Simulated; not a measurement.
# I2O2Cl2, PBE: a self-consistent calculation at fixed positions

Program: an electronic-structure code (development build), plane waves with its own PAW datasets. The cell is a known structure type with other elements put in, at an estimated volume. It was generated, and needn't be a real material.

## Input

Lengths are in Å, energies in eV and positions fractional. Keys for the starting density, mixing and convergence are left out.

```yaml
crystal:
  lattice:
    - [3.935751, 0.0, 0.0]
    - [0.0, 3.510002, 0.0]
    - [0.0, 0.0, 8.407091]
  atoms:
    - { symbol: I, position: [0.0, 0.5, 0.113] }
    - { symbol: I, position: [0.5, 0.0, 0.887] }
    - { symbol: O, position: [0.0, 0.0, 0.98] }
    - { symbol: O, position: [0.5, 0.5, 0.02] }
    - { symbol: Cl, position: [0.0, 0.0, 0.336] }
    - { symbol: Cl, position: [0.5, 0.5, 0.664] }
kpoints:
  mp_grid: { grid: [5, 5, 2], shift: [0.5, 0.0, 0.5] }
magnetization:
  spin_polarized: false
scf:
  occupations: { method: fermi_dirac, width: 0.0184 }
  lower_state_search: "off"
hamiltonian:
  pseudopotentials: { kind: paw }
  xc: pbe
basis:
  ecutwfc: 420
```

## Result

- Free energy: -18307.7810 eV per cell, -3051.2968 eV per atom (its zero depends on the PAW datasets)
- Energy extrapolated to zero smearing: -18307.7789 eV per cell
- Valence electrons: 60
- k-points at the start of the run: 9
- Spin: not polarised

Electrons near each atom are the smooth valence density's integral over a sphere (radii in Å: I 1.40, O 0.95, Cl 1.28). The spheres may overlap, only waves up to 11 Å⁻¹ are summed, and the values aren't ionic charges.

| Atom | Electrons |
|---|---|
| I 1 | 15.40 |
| I 2 | 15.40 |
| O 3 | 5.82 |
| O 4 | 5.82 |
| Cl 5 | 6.23 |
| Cl 6 | 6.23 |

Long-wave Fourier components of the smooth valence density, as its integral over the cell times exp(-iG·r), in electrons:

| h k l | d, Å | Re | Im |
|---|---|---|---|
| 0 0 1 | 8.407 | 28.3 | 0.00 |
| 0 0 2 | 4.204 | 8.97 | 0.00 |
| 1 0 1 | 3.564 | 0.00 | -20.9 |
| 1 0 -1 | 3.564 | 0.00 | 20.9 |
| 0 1 1 | 3.239 | 0.00 | 8.34 |
| 0 1 -1 | 3.239 | 0.00 | -8.34 |
| 1 0 2 | 2.873 | 0.00 | -11.2 |
| 1 0 -2 | 2.873 | 0.00 | 11.2 |
| 0 0 3 | 2.802 | 4.19 | 0.00 |
| 0 1 2 | 2.694 | 0.00 | 25.3 |
| 0 1 -2 | 2.694 | 0.00 | -25.3 |
| 1 1 0 | 2.620 | -4.16 | 0.00 |
| 1 -1 0 | 2.620 | -4.16 | 0.00 |
| 1 1 1 | 2.501 | -7.77 | 0.00 |

This state isn't known to be the ground state.
